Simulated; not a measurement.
# K2Ge2Zn2, r2SCAN: a self-consistent calculation at fixed positions

Program: an electronic-structure code (development build), plane waves with its own PAW datasets. The cell is a known structure type with other elements put in, at an estimated volume. It was generated, and needn't be a real material.

## Input

Lengths are in Å, energies in eV and positions fractional. Keys for the starting density, mixing and convergence are left out.

```yaml
crystal:
  lattice:
    - [2.200868, 3.812011, 0.0]
    - [-2.200868, 3.812011, 0.0]
    - [0.0, 0.0, 9.715524]
  atoms:
    - { symbol: K, position: [0.0, 0.0, 0.0] }
    - { symbol: K, position: [0.0, 0.0, 0.5] }
    - { symbol: Ge, position: [0.3333, 0.3334, 0.25] }
    - { symbol: Ge, position: [0.6666, 0.6667, 0.75] }
    - { symbol: Zn, position: [0.3333, 0.3334, 0.75] }
    - { symbol: Zn, position: [0.6666, 0.6667, 0.25] }
kpoints:
  mp_grid: { grid: [5, 5, 2], shift: [0.0, 0.0, 0.0] }
magnetization:
  spin_polarized: false
scf:
  occupations: { method: fermi_dirac, width: 0.014 }
  lower_state_search: "off"
hamiltonian:
  pseudopotentials: { kind: paw }
  xc: r2scan
basis:
  ecutwfc: 500
```

## Result

- Free energy: -18342.3357 eV per cell, -3057.0560 eV per atom (its zero depends on the PAW datasets)
- Energy extrapolated to zero smearing: -18342.3297 eV per cell
- Valence electrons: 70
- k-points at the start of the run: 18
- Spin: not polarised

Electrons near each atom are the smooth valence density's integral over a sphere (radii in Å: K 1.40, Ge 1.40, Zn 1.40). The spheres may overlap, only waves up to 11 Å⁻¹ are summed, and the values aren't ionic charges.

| Atom | Electrons |
|---|---|
| K 1 | 7.88 |
| K 2 | 7.88 |
| Ge 3 | 12.87 |
| Ge 4 | 12.87 |
| Zn 5 | 11.23 |
| Zn 6 | 11.23 |

Long-wave Fourier components of the smooth valence density, as its integral over the cell times exp(-iG·r), in electrons:

| h k l | d, Å | Re | Im |
|---|---|---|---|
| 0 0 2 | 4.858 | -30.7 | 0.00 |
| 0 1 0 | 3.812 | -8.29 | 0.01 |
| 1 0 0 | 3.812 | -8.29 | -0.01 |
| 1 1 0 | 3.812 | -8.28 | 0.00 |
| 0 1 1 | 3.549 | -2.49 | 0.00 |
| 0 1 -1 | 3.549 | 2.49 | 0.00 |
| 1 0 1 | 3.549 | -2.49 | 0.00 |
| 1 0 -1 | 3.549 | 2.49 | 0.00 |
| 1 1 1 | 3.549 | 2.49 | 0.00 |
| 1 1 -1 | 3.549 | -2.49 | 0.00 |
| 0 1 2 | 2.999 | 28.1 | -0.01 |
| 0 1 -2 | 2.999 | 28.1 | -0.01 |
| 1 0 2 | 2.999 | 28.1 | 0.01 |
| 1 0 -2 | 2.999 | 28.1 | 0.01 |

This state isn't known to be the ground state.
